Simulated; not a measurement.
# Sn4Cu4Ho3, PBE: a self-consistent calculation at fixed positions

Program: an electronic-structure code (development build), plane waves with its own PAW datasets. The cell is a known structure type with other elements put in, then strained and with its atoms displaced. It was generated, and needn't be a real material.

## Input

Lengths are in Å, energies in eV and positions fractional. Keys for the starting density, mixing and convergence are left out.

```yaml
crystal:
  lattice:
    - [0.025528, -0.023415, 4.214102]
    - [0.119547, -6.876634, 0.037195]
    - [7.204786, 3.325035, -2.083251]
  atoms:
    - { symbol: Sn, position: [0.480314, 0.806683, 0.991128] }
    - { symbol: Sn, position: [0.458148, 0.203859, 0.012645] }
    - { symbol: Cu, position: [0.367478, 0.105554, 0.662181] }
    - { symbol: Cu, position: [0.707933, 0.933108, 0.377481] }
    - { symbol: Cu, position: [0.326977, 0.567078, 0.673556] }
    - { symbol: Cu, position: [0.711685, 0.490472, 0.319809] }
    - { symbol: Ho, position: [0.161827, 0.125235, 0.275017] }
    - { symbol: Ho, position: [0.819811, 0.863026, 0.778466] }
    - { symbol: Ho, position: [0.025875, 0.506413, 0.993322] }
    - { symbol: Sn, position: [0.240018, 0.732735, 0.394953] }
    - { symbol: Sn, position: [0.724782, 0.315893, 0.589469] }
kpoints:
  mp_grid: { grid: [5, 3, 3], shift: [0.5, 0.0, 0.5] }
magnetization:
  spin_polarized: false
scf:
  occupations: { method: fermi_dirac }
  lower_state_search: "off"
hamiltonian:
  pseudopotentials: { kind: paw }
  xc: pbe
basis:
  ecutwfc: 420
```

## Result

- Free energy: -84549.7033 eV per cell, -7686.3367 eV per atom (its zero depends on the PAW datasets)
- Energy extrapolated to zero smearing: -84548.6641 eV per cell
- Valence electrons: 195
- k-points at the start of the run: 23
- Spin: not polarised

Electrons near each atom are the smooth valence density's integral over a sphere (radii in Å: Sn 1.40, Cu 1.40, Ho 1.40). The spheres may overlap, only waves up to 11 Å⁻¹ are summed, and the values aren't ionic charges.

| Atom | Electrons |
|---|---|
| Sn 1 | 12.73 |
| Sn 2 | 12.64 |
| Cu 3 | 18.67 |
| Cu 4 | 18.73 |
| Cu 5 | 18.79 |
| Cu 6 | 18.59 |
| Ho 7 | 19.08 |
| Ho 8 | 19.16 |
| Ho 9 | 19.10 |
| Sn 10 | 12.56 |
| Sn 11 | 12.56 |

Long-wave Fourier components of the smooth valence density, as its integral over the cell times exp(-iG·r), in electrons:

| h k l | d, Å | Re | Im |
|---|---|---|---|
| 0 0 1 | 7.274 | -14.3 | 1.90 |
| 0 1 0 | 6.299 | 4.48 | 4.91 |
| 0 1 -1 | 6.133 | -1.35 | 3.91 |
| 1 0 0 | 4.060 | -16.3 | -0.67 |
| 1 0 -1 | 4.035 | 1.96 | 4.32 |
| 0 1 1 | 4.028 | -15.9 | 1.17 |
| 0 1 -2 | 3.900 | 12.1 | -11.4 |
| 0 0 2 | 3.637 | -14.0 | 12.4 |
| 1 1 -1 | 3.610 | 6.28 | 5.39 |
| 1 -1 0 | 3.575 | -2.56 | -3.17 |
| 0 2 -1 | 3.437 | -6.71 | 12.7 |
| 1 1 0 | 3.270 | -20.9 | 4.30 |
| 1 -1 -1 | 3.219 | 1.37 | 5.97 |
| 1 0 1 | 3.199 | 20.7 | -17.1 |

This state isn't known to be the ground state.
